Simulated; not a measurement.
# EuSr7O8, PBEsol +U: a self-consistent calculation at fixed positions

Program: an electronic-structure code (development build), plane waves with its own PAW datasets. The cell is a crystal's, with a point defect. It was generated, and needn't be a real material.

## Input

Lengths are in Å, energies in eV and positions fractional. Keys for the starting density, mixing and convergence are left out.

```yaml
crystal:
  lattice:
    - [0.0, 5.20576661, 5.20576661]
    - [5.20576661, 0.0, 5.20576661]
    - [5.20576661, 5.20576661, 0.0]
  atoms:
    - { symbol: Eu, position: [0.0, 0.0, 0.0], spin: 6.0 }
    - { symbol: Sr, position: [0.0, 0.0, 0.5] }
    - { symbol: Sr, position: [0.0, 0.5, 0.0] }
    - { symbol: Sr, position: [0.0, 0.5, 0.5] }
    - { symbol: Sr, position: [0.5, 0.0, 0.0] }
    - { symbol: Sr, position: [0.5, 0.0, 0.5] }
    - { symbol: Sr, position: [0.5, 0.5, 0.0] }
    - { symbol: Sr, position: [0.5, 0.5, 0.5] }
    - { symbol: O, position: [0.25, 0.25, 0.25] }
    - { symbol: O, position: [0.262343617, 0.262343617, 0.737656383] }
    - { symbol: O, position: [0.262343617, 0.737656383, 0.262343617] }
    - { symbol: O, position: [0.262343617, 0.737656383, 0.737656383] }
    - { symbol: O, position: [0.737656383, 0.262343617, 0.262343617] }
    - { symbol: O, position: [0.737656383, 0.262343617, 0.737656383] }
    - { symbol: O, position: [0.737656383, 0.737656383, 0.262343617] }
    - { symbol: O, position: [0.75, 0.75, 0.75] }
kpoints:
  mp_grid: { grid: [3, 3, 3], shift: [0.0, 0.0, 0.0] }
magnetization:
  spin_polarized: true
scf:
  occupations: { method: fermi_dirac }
hamiltonian:
  pseudopotentials: { kind: paw }
  xc: pbesol
  hubbard:
    projectors: all-electron-ortho-atomic
    sites: [{ species: Eu, l: f, u_eff: 3.02 }]
basis:
  ecutwfc: 420
total_charge: 1
```

## Result

- Free energy: -37628.6172 eV per cell, -2351.7886 eV per atom (its zero depends on the PAW datasets)
- Energy extrapolated to zero smearing: -37628.5209 eV per cell
- Valence electrons: 134
- k-points at the start of the run: 14 (the crystal's symmetry wasn't imposed)
- Spin: collinear
- Total spin moment of the cell: about 6.3 μB

Electrons near each atom are the smooth valence density's integral over a sphere (radii in Å: Eu 1.40, Sr 1.40, O 0.95). The spheres may overlap, only waves up to 11 Å⁻¹ are summed, and the values aren't ionic charges. The spin moments are the program's own, from other spheres that don't overlap.

| Atom | Electrons | Spin moment, μB |
|---|---|---|
| Eu 1 | 14.58 | 6.41 |
| Sr 2 | 8.10 | 0.00 |
| Sr 3 | 8.10 | 0.00 |
| Sr 4 | 8.10 | 0.00 |
| Sr 5 | 8.10 | 0.00 |
| Sr 6 | 8.10 | 0.00 |
| Sr 7 | 8.10 | 0.00 |
| Sr 8 | 8.21 | 0.00 |
| O 9 | 5.56 | 0.00 |
| O 10 | 5.56 | -0.05 |
| O 11 | 5.56 | -0.05 |
| O 12 | 5.56 | -0.05 |
| O 13 | 5.56 | -0.05 |
| O 14 | 5.56 | -0.05 |
| O 15 | 5.56 | -0.05 |
| O 16 | 5.56 | 0.00 |

Eigenvalues of the Hubbard occupation matrices (spin up; spin down):

- Eu 1 4f: 0.50 1.00 1.00 1.00 1.00 1.00 1.00; 0.00 0.00 0.00 0.00 0.01 0.01 0.01

Long-wave Fourier components of the smooth valence density, as its integral over the cell times exp(-iG·r), in electrons:

| h k l | d, Å | Re | Im |
|---|---|---|---|
| 0 0 1 | 6.011 | 3.54 | 0.00 |
| 0 1 0 | 6.011 | 3.54 | 0.00 |
| 1 0 0 | 6.011 | 3.54 | 0.00 |
| 1 1 1 | 6.011 | 3.54 | 0.00 |
| 0 1 1 | 5.206 | 6.23 | 0.00 |
| 1 0 1 | 5.206 | 6.23 | 0.00 |
| 1 1 0 | 5.206 | 6.23 | 0.00 |
| 0 1 -1 | 3.681 | 5.75 | 0.00 |
| 1 0 -1 | 3.681 | 5.75 | 0.00 |
| 1 1 2 | 3.681 | 5.75 | 0.00 |
| 1 2 1 | 3.681 | 5.76 | 0.00 |
| 1 -1 0 | 3.681 | 5.76 | 0.00 |
| 2 1 1 | 3.681 | 5.76 | 0.00 |
| 0 1 2 | 3.139 | 5.79 | 0.00 |

A later search on this cell and these settings reached a lower state, so the state above isn't the ground state.
